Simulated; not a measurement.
# BiCsBr3, PBE: a self-consistent calculation at fixed positions

Program: an electronic-structure code (development build), plane waves with its own PAW datasets. The cell is a crystal's, with a point defect. It was generated, and needn't be a real material.

## Input

Lengths are in Å, energies in eV and positions fractional. Keys for the starting density, mixing and convergence are left out.

```yaml
crystal:
  lattice:
    - [5.741591, 0.066171, 0.012129]
    - [0.066171, 5.524095, -0.047433]
    - [0.012129, -0.047433, 5.491696]
  atoms:
    - { symbol: Bi, position: [0.556772, 0.490993, 0.54535] }
    - { symbol: Cs, position: [0.045961, 0.982086, 0.926941] }
    - { symbol: Br, position: [0.026263, 0.521715, 0.446215] }
    - { symbol: Br, position: [0.498079, 0.0247, 0.536091] }
    - { symbol: Br, position: [0.536277, 0.46541, 0.996195] }
kpoints:
  mp_grid: { grid: [3, 3, 4], shift: [0.0, 0.5, 0.0] }
magnetization:
  spin_polarized: false
scf:
  occupations: { method: fermi_dirac }
hamiltonian:
  pseudopotentials: { kind: paw }
  xc: pbe
basis:
  ecutwfc: 420
```

## Result

- Free energy: -26420.7102 eV per cell, -5284.1420 eV per atom (its zero depends on the PAW datasets)
- Energy extrapolated to zero smearing: -26420.6807 eV per cell
- Valence electrons: 45
- k-points at the start of the run: 19
- Spin: not polarised

Electrons near each atom are the smooth valence density's integral over a sphere (radii in Å: Bi 1.40, Cs 1.40, Br 1.40). The spheres may overlap, only waves up to 11 Å⁻¹ are summed, and the values aren't ionic charges.

| Atom | Electrons |
|---|---|
| Bi 1 | 12.92 |
| Cs 2 | 6.68 |
| Br 3 | 6.10 |
| Br 4 | 6.18 |
| Br 5 | 6.21 |

Long-wave Fourier components of the smooth valence density, as its integral over the cell times exp(-iG·r), in electrons:

| h k l | d, Å | Re | Im |
|---|---|---|---|
| 1 0 0 | 5.740 | -10.8 | 2.70 |
| 0 1 0 | 5.522 | -11.1 | -1.22 |
| 0 0 1 | 5.491 | -11.0 | 5.63 |
| 1 1 0 | 4.027 | 10.2 | -1.97 |
| 1 0 1 | 3.977 | 8.38 | -6.00 |
| 1 0 -1 | 3.959 | 9.64 | 0.29 |
| 1 -1 0 | 3.934 | 8.69 | -8.16 |
| 0 1 -1 | 3.928 | 9.07 | -1.31 |
| 0 1 1 | 3.861 | 9.49 | 1.58 |
| 1 1 -1 | 3.262 | 3.53 | -3.75 |
| 1 1 1 | 3.233 | 5.81 | 4.63 |
| 1 -1 1 | 3.221 | 6.25 | 5.08 |
| 1 -1 -1 | 3.175 | 2.62 | -2.81 |
| 2 0 0 | 2.870 | 15.5 | -8.36 |

This state isn't known to be the ground state.
